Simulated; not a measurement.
# In2Sb4Se8Br2, a composed functional: a self-consistent calculation at fixed positions

Program: an electronic-structure code (development build), plane waves with its own PAW datasets. The cell is strained, with displaced atoms. It was generated, and needn't be a real material.

## Input

Lengths are in Å, energies in eV and positions fractional. Keys for the starting density, mixing and convergence are left out.

```yaml
crystal:
  lattice:
    - [0.031818, 3.96695, 0.001329]
    - [10.092906, -1.9009, -0.009265]
    - [-4.603704, 1.94217, -10.280954]
  atoms:
    - { symbol: In, position: [0.349464, 0.121072, 0.422174] }
    - { symbol: In, position: [0.583985, 0.89579, 0.584404] }
    - { symbol: Sb, position: [0.079073, 0.329408, 0.213356] }
    - { symbol: Sb, position: [0.95688, 0.698305, 0.808271] }
    - { symbol: Sb, position: [0.263565, 0.694857, 0.100736] }
    - { symbol: Sb, position: [0.717202, 0.332038, 0.885642] }
    - { symbol: Se, position: [0.177887, 0.083316, 0.653515] }
    - { symbol: Se, position: [0.793942, 0.920227, 0.340298] }
    - { symbol: Se, position: [0.634121, 0.495229, 0.145889] }
    - { symbol: Se, position: [0.3183, 0.46395, 0.849463] }
    - { symbol: Se, position: [0.490825, 0.133321, 0.205936] }
    - { symbol: Se, position: [0.556892, 0.875169, 0.796256] }
    - { symbol: Se, position: [0.055521, 0.168798, 0.977531] }
    - { symbol: Se, position: [0.834846, 0.841781, 0.035422] }
    - { symbol: Br, position: [0.842433, 0.323079, 0.547296] }
    - { symbol: Br, position: [0.063703, 0.653661, 0.452138] }
kpoints:
  mp_grid: { grid: [5, 2, 2], shift: [0.5, 0.5, 0.5] }
magnetization:
  spin_polarized: false
scf:
  occupations: { method: fermi_dirac }
  lower_state_search: "off"
hamiltonian:
  pseudopotentials: { kind: paw }
  xc: { exchange: r2scan, correlation: pbe }
basis:
  ecutwfc: 500
```

## Result

- Free energy: -86629.2023 eV per cell, -5414.3251 eV per atom (its zero depends on the PAW datasets)
- Energy extrapolated to zero smearing: -86629.2013 eV per cell
- Valence electrons: 228
- k-points at the start of the run: 10
- Spin: not polarised

Electrons near each atom are the smooth valence density's integral over a sphere (radii in Å: In 1.40, Sb 1.40, Se 1.40, Br 1.40). The spheres may overlap, only waves up to 11 Å⁻¹ are summed, and the values aren't ionic charges.

| Atom | Electrons |
|---|---|
| In 1 | 11.40 |
| In 2 | 11.36 |
| Sb 3 | 12.97 |
| Sb 4 | 13.04 |
| Sb 5 | 12.81 |
| Sb 6 | 13.02 |
| Se 7 | 15.13 |
| Se 8 | 15.07 |
| Se 9 | 15.06 |
| Se 10 | 15.23 |
| Se 11 | 15.11 |
| Se 12 | 15.10 |
| Se 13 | 15.07 |
| Se 14 | 15.19 |
| Br 15 | 6.15 |
| Br 16 | 6.08 |

Long-wave Fourier components of the smooth valence density, as its integral over the cell times exp(-iG·r), in electrons:

| h k l | d, Å | Re | Im |
|---|---|---|---|
| 0 0 1 | 10.286 | 36.6 | -0.62 |
| 0 1 0 | 9.224 | 22.4 | -4.87 |
| 0 1 -1 | 8.914 | -18.5 | 1.13 |
| 0 1 1 | 5.790 | -43.4 | 2.51 |
| 0 1 -2 | 5.563 | 2.79 | 5.76 |
| 0 0 2 | 5.143 | -11.1 | 0.38 |
| 0 2 -1 | 5.049 | -6.54 | 8.12 |
| 0 2 0 | 4.612 | -6.14 | 11.2 |
| 0 2 -2 | 4.457 | 2.03 | -6.11 |
| 1 0 0 | 3.884 | -1.29 | 5.63 |
| 0 1 2 | 3.869 | 7.43 | -1.64 |
| 1 -1 1 | 3.860 | 6.30 | 7.18 |
| 1 0 1 | 3.763 | 13.4 | 8.78 |
| 0 1 -3 | 3.754 | 6.48 | 2.57 |

This state isn't known to be the ground state.
